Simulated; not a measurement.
# F6VK, LDA +U with spin-orbit coupling: a self-consistent calculation at fixed positions

Program: an electronic-structure code (development build), plane waves with its own PAW datasets. The cell is a known structure type with other elements put in, at an estimated volume. It was generated, and needn't be a real material. It carries a charge of +2 e.

## Input

Lengths are in Å, energies in eV and positions fractional. Keys for the starting density, mixing and convergence are left out.

```yaml
crystal:
  lattice:
    - [0.0, 4.32604028, 4.32604028]
    - [4.32604028, 0.0, 4.32604028]
    - [4.32604028, 4.32604028, 0.0]
  atoms:
    - { symbol: F, position: [0.788, 0.212, 0.212] }
    - { symbol: F, position: [0.212, 0.788, 0.212] }
    - { symbol: F, position: [0.212, 0.788, 0.788] }
    - { symbol: F, position: [0.788, 0.212, 0.788] }
    - { symbol: F, position: [0.212, 0.212, 0.788] }
    - { symbol: F, position: [0.788, 0.788, 0.212] }
    - { symbol: V, position: [0.0, 0.0, 0.0], spin: 2, spin_axis: [-0.52547, 0.79663, -0.29877] }
    - { symbol: K, position: [0.5, 0.5, 0.5] }
kpoints:
  mp_grid: { grid: [4, 4, 4], shift: [0.0, 0.0, 0.0] }
magnetization:
  noncollinear: true
  spin_orbit: true
scf:
  occupations: { method: fermi_dirac }
hamiltonian:
  pseudopotentials: { kind: paw_fr }
  xc: lda
  hubbard:
    projectors: all-electron-ortho-atomic
    sites: [{ species: V, l: d, u_eff: 3.95 }]
total_charge: 2
basis:
  ecutwfc: 420
```

## Result

- Free energy: -9113.5411 eV per cell, -1139.1926 eV per atom (its zero depends on the PAW datasets)
- Energy extrapolated to zero smearing: -9113.4283 eV per cell
- Valence electrons: 62
- k-points at the start of the run: 36
- Spin: spinor wavefunctions
- Total spin moment of the cell: about (-1.1, 1.6, -0.6) μB

Electrons near each atom are the smooth valence density's integral over a sphere (radii in Å: F 0.96, V 1.40, K 1.40). The spheres may overlap, only waves up to 11 Å⁻¹ are summed, and the values aren't ionic charges. The spin moments are the program's own, under a smooth weight round each atom that overlaps its neighbours', so an atom can show some of a neighbour's spin and they needn't add up to the total.

| Atom | Electrons | Spin moment (x, y, z), μB |
|---|---|---|
| F 1 | 6.47 | -0.18, 0.27, -0.10 |
| F 2 | 6.47 | -0.18, 0.27, -0.10 |
| F 3 | 6.47 | -0.18, 0.27, -0.10 |
| F 4 | 6.47 | -0.18, 0.27, -0.10 |
| F 5 | 6.47 | -0.18, 0.27, -0.10 |
| F 6 | 6.47 | -0.18, 0.27, -0.10 |
| V 7 | 13.75 | 0.07, -0.11, 0.04 |
| K 8 | 7.84 | 0.00, 0.00, 0.00 |

Eigenvalues of the Hubbard occupation matrices (spin and orbital together):

- V 7 3d: 0.19 0.19 0.19 0.27 0.27 0.27 0.33 0.33 0.36 0.36

Long-wave Fourier components of the smooth valence density, as the integral over the cell of the density times exp(-iG·r), in electrons:

| h k l | d, Å | Re | Im |
|---|---|---|---|
| 0 0 1 | 4.995 | 12.2 | 0.00 |
| 0 1 0 | 4.995 | 12.2 | 0.00 |
| 1 0 0 | 4.995 | 12.2 | 0.00 |
| 1 1 1 | 4.995 | 12.2 | 0.00 |
| 0 1 1 | 4.326 | 29.7 | 0.00 |
| 1 0 1 | 4.326 | 29.7 | 0.00 |
| 1 1 0 | 4.326 | 29.7 | 0.00 |
| 0 1 -1 | 3.059 | 4.95 | 0.00 |
| 1 0 -1 | 3.059 | 4.95 | 0.00 |
| 1 1 2 | 3.059 | 4.95 | 0.00 |
| 1 -1 0 | 3.059 | 4.95 | 0.00 |
| 1 2 1 | 3.059 | 4.95 | 0.00 |
| 2 1 1 | 3.059 | 4.95 | 0.00 |
| 0 1 2 | 2.609 | 1.00 | 0.00 |

This state isn't known to be the ground state.
